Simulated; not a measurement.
# Ti2Ge2Tb2, PBE: a self-consistent calculation at fixed positions

Program: an electronic-structure code (development build), plane waves with its own PAW datasets. The cell is strained, with displaced atoms. It was generated, and needn't be a real material.

## Input

Lengths are in Å, energies in eV and positions fractional. Keys for the starting density, mixing and convergence are left out.

```yaml
crystal:
  lattice:
    - [4.154751, -0.035355, 0.004959]
    - [-0.035355, 4.025781, -0.023671]
    - [0.009375, -0.044746, 7.570458]
  atoms:
    - { symbol: Ti, position: [0.716371, 0.254953, 0.035693], spin: 1, spin_axis: [0.00124, -0.00591, 0.99998] }
    - { symbol: Ti, position: [0.269804, 0.796504, 0.056096], spin: -1, spin_axis: [0.00124, -0.00591, 0.99998] }
    - { symbol: Ge, position: [0.223762, 0.240821, 0.25278] }
    - { symbol: Ge, position: [0.830089, 0.72942, 0.748375] }
    - { symbol: Tb, position: [0.206158, 0.268641, 0.60833], spin: 6, spin_axis: [0.00124, -0.00591, 0.99998] }
    - { symbol: Tb, position: [0.726396, 0.772756, 0.328419], spin: -6, spin_axis: [0.00124, -0.00591, 0.99998] }
kpoints:
  mp_grid: { grid: [4, 5, 3], shift: [0.0, 0.5, 0.5] }
magnetization:
  noncollinear: true
  spin_orbit: false
scf:
  occupations: { method: fermi_dirac }
hamiltonian:
  pseudopotentials: { kind: paw }
  xc: pbe
basis:
  ecutwfc: 420
```

## Result

- Free energy: -33478.3924 eV per cell, -5579.7321 eV per atom (its zero depends on the PAW datasets)
- Energy extrapolated to zero smearing: -33478.1409 eV per cell
- Valence electrons: 90
- k-points at the start of the run: 31
- Spin: spinor wavefunctions
- Total spin moment of the cell: about (0.0, 0.0, 0.1) μB

Electrons near each atom are the smooth valence density's integral over a sphere (radii in Å: Ti 1.40, Ge 1.40, Tb 1.40). The spheres may overlap, only waves up to 11 Å⁻¹ are summed, and the values aren't ionic charges. The spin moments are the program's own, under a smooth weight round each atom that overlaps its neighbours', so an atom can show some of a neighbour's spin and they needn't add up to the total.

| Atom | Electrons | Spin moment (x, y, z), μB |
|---|---|---|
| Ti 1 | 10.92 | 0.00, 0.00, 0.10 |
| Ti 2 | 11.07 | 0.00, 0.00, 0.08 |
| Ge 3 | 13.50 | 0.00, 0.00, 0.02 |
| Ge 4 | 12.96 | 0.00, 0.00, -0.01 |
| Tb 5 | 16.83 | 0.01, -0.03, 5.66 |
| Tb 6 | 16.95 | -0.01, 0.03, -5.76 |

Long-wave Fourier components of the smooth valence density, as its integral over the cell times exp(-iG·r), in electrons:

| h k l | d, Å | Re | Im |
|---|---|---|---|
| 0 0 1 | 7.570 | -0.94 | -10.6 |
| 1 0 0 | 4.154 | 6.12 | -0.96 |
| 0 1 0 | 4.025 | 1.90 | -0.44 |
| 0 0 2 | 3.785 | -12.4 | -11.2 |
| 1 0 1 | 3.645 | -6.30 | 12.2 |
| 1 0 -1 | 3.638 | -3.08 | -4.24 |
| 0 1 -1 | 3.571 | 3.12 | 8.85 |
| 0 1 1 | 3.537 | 1.52 | -1.97 |
| 1 -1 0 | 2.916 | 24.5 | 0.00 |
| 1 1 0 | 2.866 | -26.8 | -2.04 |
| 1 0 2 | 2.801 | -26.6 | -9.28 |
| 1 0 -2 | 2.795 | 13.6 | -3.15 |
| 0 1 -2 | 2.774 | 18.3 | -10.5 |
| 0 1 2 | 2.741 | -16.5 | -7.82 |

This state isn't known to be the ground state. An open f shell has many self-consistent states, and a run often ends in a higher one.
